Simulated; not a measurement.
# SiSn, a composed functional: a self-consistent calculation at fixed positions

Program: an electronic-structure code (development build), plane waves with its own PAW datasets. The cell is a known structure type with other elements put in, then strained and with its atoms displaced. It was generated, and needn't be a real material.

## Input

Lengths are in Å, energies in eV and positions fractional. Keys for the starting density, mixing and convergence are left out.

```yaml
crystal:
  lattice:
    - [-0.088497, 2.869302, 3.017771]
    - [2.907428, -0.065458, 2.994732]
    - [2.88565, 2.824484, -0.043679]
  atoms:
    - { symbol: Si, position: [0.018909, 0.977337, 0.992702] }
    - { symbol: Sn, position: [0.234043, 0.213149, 0.274962] }
kpoints:
  mp_grid: { grid: [5, 5, 5], shift: [0.5, 0.0, 0.0] }
magnetization:
  spin_polarized: false
scf:
  occupations: { method: fermi_dirac }
  lower_state_search: "off"
hamiltonian:
  pseudopotentials: { kind: paw }
  xc: { exchange: r2scan, correlation: pbe }
basis:
  ecutwfc: 500
```

## Result

- Free energy: -6676.9105 eV per cell, -3338.4553 eV per atom (its zero depends on the PAW datasets)
- Energy extrapolated to zero smearing: -6676.9104 eV per cell
- Valence electrons: 18
- k-points at the start of the run: 63
- Spin: not polarised

Electrons near each atom are the smooth valence density's integral over a sphere (radii in Å: Si 1.40, Sn 1.40). The spheres may overlap, only waves up to 11 Å⁻¹ are summed, and the values aren't ionic charges.

| Atom | Electrons |
|---|---|
| Si 1 | 3.48 |
| Sn 2 | 12.46 |

Long-wave Fourier components of the smooth valence density, as its integral over the cell times exp(-iG·r), in electrons:

| h k l | d, Å | Re | Im |
|---|---|---|---|
| 1 0 0 | 3.464 | 2.45 | -9.27 |
| 0 1 0 | 3.430 | 3.60 | -8.63 |
| 0 0 1 | 3.391 | 0.12 | -8.84 |
| 1 1 1 | 3.327 | -0.10 | 8.85 |
| 1 1 0 | 3.027 | -6.66 | -2.64 |
| 0 1 1 | 2.939 | -7.00 | -0.42 |
| 1 0 1 | 2.878 | -6.92 | 0.37 |
| 1 0 -1 | 2.133 | 5.60 | 1.43 |
| 1 -1 0 | 2.096 | 5.64 | -0.75 |
| 0 1 -1 | 2.094 | 5.17 | 2.10 |
| 1 2 1 | 2.085 | 5.10 | 2.18 |
| 2 1 1 | 2.078 | 5.36 | 1.49 |
| 1 1 2 | 2.018 | 5.22 | 0.09 |
| 2 1 0 | 1.826 | -2.12 | 4.06 |

This state isn't known to be the ground state.
